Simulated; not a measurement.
# P, a composed functional: a self-consistent calculation at fixed positions

Program: an electronic-structure code (development build), plane waves with its own PAW datasets. The system is an isolated atom, molecule or cluster in a periodic box.

## Input

Lengths are in Å, energies in eV and positions fractional. Keys for the starting density, mixing and convergence are left out.

```yaml
crystal:
  lattice:
    - [11.178002, 0.0, 0.0]
    - [0.0, 9.489665, 0.0]
    - [0.0, 0.0, 9.764789]
  atoms:
    - { symbol: P, position: [0.50215, 0.887773, 0.156769] }
kpoints:
  mp_grid: { grid: [1, 1, 1], shift: [0.0, 0.0, 0.0] }
magnetization:
  spin_polarized: false
scf:
  occupations: { method: fermi_dirac }
  lower_state_search: "off"
hamiltonian:
  pseudopotentials: { kind: paw }
  xc:
    exchange: { pbe: { weight: 1.0, kappa: 0.988, mu: 0.1042 } }
    correlation: lyp
basis:
  ecutwfc: 420
```

## Result

- Free energy: -730.0087 eV per cell, -730.0087 eV per atom (its zero depends on the PAW datasets)
- Energy extrapolated to zero smearing: -729.8008 eV per cell
- Valence electrons: 5
- k-points at the start of the run: 1
- Spin: not polarised

Electrons near each atom are the smooth valence density's integral over a sphere (radii in Å: P 1.39). The spheres may overlap, only waves up to 11 Å⁻¹ are summed, and the values aren't ionic charges.

| Atom | Electrons |
|---|---|
| P 1 | 3.66 |

Long-wave Fourier components of the smooth valence density, as its integral over the cell times exp(-iG·r), in electrons:

| h k l | d, Å | Re | Im |
|---|---|---|---|
| 1 0 0 | 11.178 | -4.59 | 0.06 |
| 0 0 1 | 9.765 | 2.47 | -3.72 |
| 0 1 0 | 9.490 | 3.38 | 2.88 |
| 1 0 1 | 7.354 | -2.23 | 3.46 |
| 1 0 -1 | 7.354 | -2.32 | -3.40 |
| 1 1 0 | 7.234 | -3.15 | -2.61 |
| 1 -1 0 | 7.234 | -3.08 | 2.69 |
| 0 1 1 | 6.805 | 3.83 | -1.10 |
| 0 1 -1 | 6.805 | -0.47 | 3.96 |
| 1 1 1 | 5.813 | -3.51 | 1.06 |
| 1 1 -1 | 5.813 | 0.39 | -3.65 |
| 1 -1 1 | 5.813 | 0.49 | 3.64 |
| 1 -1 -1 | 5.813 | -3.54 | -0.96 |
| 2 0 0 | 5.589 | 3.58 | -0.10 |

This state isn't known to be the ground state.
